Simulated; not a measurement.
# CaGeO3, B3LYP: a self-consistent calculation at fixed positions

Program: an electronic-structure code (development build), plane waves with its own PAW datasets. The cell is a known structure type with other elements put in, at an estimated volume. It was generated, and needn't be a real material.

## Input

Lengths are in Å, energies in eV and positions fractional. Keys for the starting density, mixing and convergence are left out.

```yaml
crystal:
  lattice:
    - [3.676298, 0.0, 0.0]
    - [0.0, 3.676298, 0.0]
    - [0.0, 0.0, 3.676298]
  atoms:
    - { symbol: Ca, position: [0.0, 0.0, 0.0] }
    - { symbol: Ge, position: [0.5, 0.5, 0.5] }
    - { symbol: O, position: [0.0, 0.5, 0.5] }
    - { symbol: O, position: [0.5, 0.0, 0.5] }
    - { symbol: O, position: [0.5, 0.5, 0.0] }
kpoints:
  mp_grid: { grid: [3, 3, 3], shift: [0, 0, 0] }
magnetization:
  spin_polarized: false
scf:
  occupations: { method: fermi_dirac, width: 0.0361 }
hamiltonian:
  pseudopotentials: { kind: paw }
  xc: b3lyp
basis:
  ecutwfc: 420
```

## Result

The hybrid ran on the mesh above. Its free energy and density were then corrected to a 5×5×5 mesh, by adding the change that a BLYP run showed between the two meshes.

- Free energy: -7838.8988 eV per cell, -1567.7798 eV per atom (its zero depends on the PAW datasets)
- Valence electrons: 42
- k-points at the start of the run: 4
- Spin: not polarised

Electrons near each atom are the smooth valence density's integral over a sphere (radii in Å: Ca 1.40, Ge 1.40, O 0.95). The spheres may overlap, only waves up to 11 Å⁻¹ are summed, and the values aren't ionic charges.

| Atom | Electrons |
|---|---|
| Ca 1 | 8.42 |
| Ge 2 | 15.14 |
| O 3 | 5.92 |
| O 4 | 5.92 |
| O 5 | 5.92 |

Long-wave Fourier components of the smooth valence density, as the integral over the cell of the density times exp(-iG·r), in electrons:

| h k l | d, Å | Re | Im |
|---|---|---|---|
| 0 0 1 | 3.676 | -8.97 | 0.00 |
| 0 1 0 | 3.676 | -8.97 | 0.00 |
| 1 0 0 | 3.676 | -8.97 | 0.00 |
| 0 1 1 | 2.599 | 9.49 | 0.00 |
| 0 1 -1 | 2.599 | 9.49 | 0.00 |
| 1 0 1 | 2.599 | 9.49 | 0.00 |
| 1 0 -1 | 2.599 | 9.49 | 0.00 |
| 1 1 0 | 2.599 | 9.49 | 0.00 |
| 1 -1 0 | 2.599 | 9.49 | 0.00 |
| 1 1 1 | 2.123 | 6.28 | 0.00 |
| 1 1 -1 | 2.123 | 6.28 | 0.00 |
| 1 -1 1 | 2.123 | 6.28 | 0.00 |
| 1 -1 -1 | 2.123 | 6.28 | 0.00 |
| 0 0 2 | 1.838 | 18.2 | 0.00 |

This state isn't known to be the ground state.
